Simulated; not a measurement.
# S8Cu4Cd2Ge2, PBE: a self-consistent calculation at fixed positions

Program: an electronic-structure code (development build), plane waves with its own PAW datasets. The cell is strained, with displaced atoms. It was generated, and needn't be a real material.

## Input

Lengths are in Å, energies in eV and positions fractional. Keys for the starting density, mixing and convergence are left out.

```yaml
crystal:
  lattice:
    - [7.716994, -0.07079, 0.122706]
    - [-0.060326, 6.52153, 0.213304]
    - [0.100484, 0.204973, 6.282521]
  atoms:
    - { symbol: S, position: [0.229542, 0.346608, 0.362519] }
    - { symbol: S, position: [0.253884, 0.660555, 0.858238] }
    - { symbol: S, position: [0.771024, 0.328426, 0.356724] }
    - { symbol: S, position: [0.748168, 0.657916, 0.895791] }
    - { symbol: S, position: [0.985953, 0.205793, 0.856923] }
    - { symbol: S, position: [0.536549, 0.791341, 0.388785] }
    - { symbol: Cu, position: [0.259534, 0.342786, 0.008901] }
    - { symbol: Cu, position: [0.258184, 0.683011, 0.498533] }
    - { symbol: Cu, position: [0.758489, 0.325584, 0.961092] }
    - { symbol: Cu, position: [0.739475, 0.689362, 0.513178] }
    - { symbol: S, position: [0.007959, 0.817798, 0.417249] }
    - { symbol: S, position: [0.50581, 0.143596, 0.877627] }
    - { symbol: Cd, position: [0.006763, 0.835309, 0.032271] }
    - { symbol: Cd, position: [0.517631, 0.197193, 0.476601] }
    - { symbol: Ge, position: [0.008163, 0.184504, 0.514001] }
    - { symbol: Ge, position: [0.486157, 0.827475, 0.956011] }
kpoints:
  mp_grid: { grid: [3, 3, 3], shift: [0.5, 0.5, 0.5] }
magnetization:
  spin_polarized: false
scf:
  occupations: { method: fermi_dirac }
  lower_state_search: "off"
hamiltonian:
  pseudopotentials: { kind: paw }
  xc: pbe
basis:
  ecutwfc: 420
```

## Result

- Free energy: -58819.4928 eV per cell, -3676.2183 eV per atom (its zero depends on the PAW datasets)
- Energy extrapolated to zero smearing: -58819.4880 eV per cell
- Valence electrons: 192
- k-points at the start of the run: 14
- Spin: not polarised

Electrons near each atom are the smooth valence density's integral over a sphere (radii in Å: S 1.32, Cu 1.40, Cd 1.40, Ge 1.40). The spheres may overlap, only waves up to 11 Å⁻¹ are summed, and the values aren't ionic charges.

| Atom | Electrons |
|---|---|
| S 1 | 5.53 |
| S 2 | 5.53 |
| S 3 | 5.52 |
| S 4 | 5.46 |
| S 5 | 5.66 |
| S 6 | 5.72 |
| Cu 7 | 18.65 |
| Cu 8 | 18.83 |
| Cu 9 | 19.00 |
| Cu 10 | 19.13 |
| S 11 | 5.47 |
| S 12 | 5.55 |
| Cd 13 | 18.84 |
| Cd 14 | 18.93 |
| Ge 15 | 13.27 |
| Ge 16 | 13.20 |

Long-wave Fourier components of the smooth valence density, as the integral over the cell of the density times exp(-iG·r), in electrons:

| h k l | d, Å | Re | Im |
|---|---|---|---|
| 1 0 0 | 7.713 | -0.85 | 1.12 |
| 0 1 0 | 6.510 | -8.54 | 0.79 |
| 0 0 1 | 6.270 | -1.90 | 3.66 |
| 1 -1 0 | 5.025 | -1.51 | -2.88 |
| 1 0 1 | 4.945 | 5.06 | -5.62 |
| 1 1 0 | 4.927 | 5.38 | 7.83 |
| 1 0 -1 | 4.789 | 15.3 | 0.22 |
| 0 1 1 | 4.672 | -0.24 | -12.3 |
| 0 1 -1 | 4.375 | -0.34 | -10.4 |
| 1 1 1 | 4.014 | 14.0 | 1.87 |
| 1 -1 -1 | 3.978 | 5.98 | 4.37 |
| 1 -1 1 | 3.866 | -4.68 | -7.97 |
| 2 0 0 | 3.857 | -12.1 | -2.30 |
| 1 1 -1 | 3.747 | -8.18 | -0.66 |

This state isn't known to be the ground state.
